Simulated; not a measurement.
# Au5Ca, r2SCAN with spin-orbit coupling: a self-consistent calculation at fixed positions

Program: an electronic-structure code (development build), plane waves with its own PAW datasets. The cell is strained, with displaced atoms. It was generated, and needn't be a real material.

## Input

Lengths are in Å, energies in eV and positions fractional. Keys for the starting density, mixing and convergence are left out.

```yaml
crystal:
  lattice:
    - [0.032686, 3.907441, 3.915102]
    - [3.922061, 0.038841, 3.908946]
    - [3.894042, 3.873265, 0.066861]
  atoms:
    - { symbol: Au, position: [0.253545, 0.302736, 0.215549] }
    - { symbol: Ca, position: [0.978039, 0.02461, 0.013382] }
    - { symbol: Au, position: [0.604952, 0.610393, 0.652338] }
    - { symbol: Au, position: [0.11596, 0.644209, 0.651776] }
    - { symbol: Au, position: [0.6276, 0.641703, 0.113859] }
    - { symbol: Au, position: [0.621779, 0.132216, 0.614151] }
kpoints:
  mp_grid: { grid: [4, 4, 4], shift: [0.5, 0.5, 0.5] }
magnetization:
  noncollinear: true
  spin_orbit: true
scf:
  occupations: { method: gaussian, width: 0.0345 }
hamiltonian:
  pseudopotentials: { kind: paw_fr }
  xc: r2scan
basis:
  ecutwfc: 500
```

## Result

- Free energy: -67516.1540 eV per cell, -11252.6923 eV per atom (its zero depends on the PAW datasets)
- Energy extrapolated to zero smearing: -67516.1534 eV per cell
- Valence electrons: 105
- k-points at the start of the run: 32
- Spin: spinor wavefunctions, with every site's spin moment under 0.01 μB

Electrons near each atom are the smooth valence density's integral over a sphere (radii in Å: Au 1.40, Ca 1.40). The spheres may overlap, only waves up to 11 Å⁻¹ are summed, and the values aren't ionic charges.

| Atom | Electrons |
|---|---|
| Au 1 | 17.74 |
| Ca 2 | 8.40 |
| Au 3 | 18.00 |
| Au 4 | 18.00 |
| Au 5 | 18.00 |
| Au 6 | 17.97 |

Long-wave Fourier components of the smooth valence density, as its integral over the cell times exp(-iG·r), in electrons:

| h k l | d, Å | Re | Im |
|---|---|---|---|
| 1 1 1 | 4.534 | -14.8 | -3.77 |
| 1 0 0 | 4.484 | -15.2 | 6.41 |
| 0 1 0 | 4.474 | -18.0 | 6.71 |
| 0 0 1 | 4.431 | -6.92 | 9.25 |
| 0 1 1 | 3.891 | -12.5 | 0.64 |
| 1 1 0 | 3.878 | -3.96 | 5.19 |
| 1 0 1 | 3.870 | -5.76 | -2.40 |
| 1 2 1 | 2.768 | 14.0 | -13.1 |
| 2 1 1 | 2.765 | 16.1 | -1.55 |
| 1 1 2 | 2.745 | 14.9 | -1.93 |
| 1 -1 0 | 2.743 | 15.3 | 3.47 |
| 1 0 -1 | 2.726 | 15.2 | -0.26 |
| 0 1 -1 | 2.714 | 14.0 | 0.42 |
| 2 2 1 | 2.361 | 13.5 | -19.8 |

This state isn't known to be the ground state.
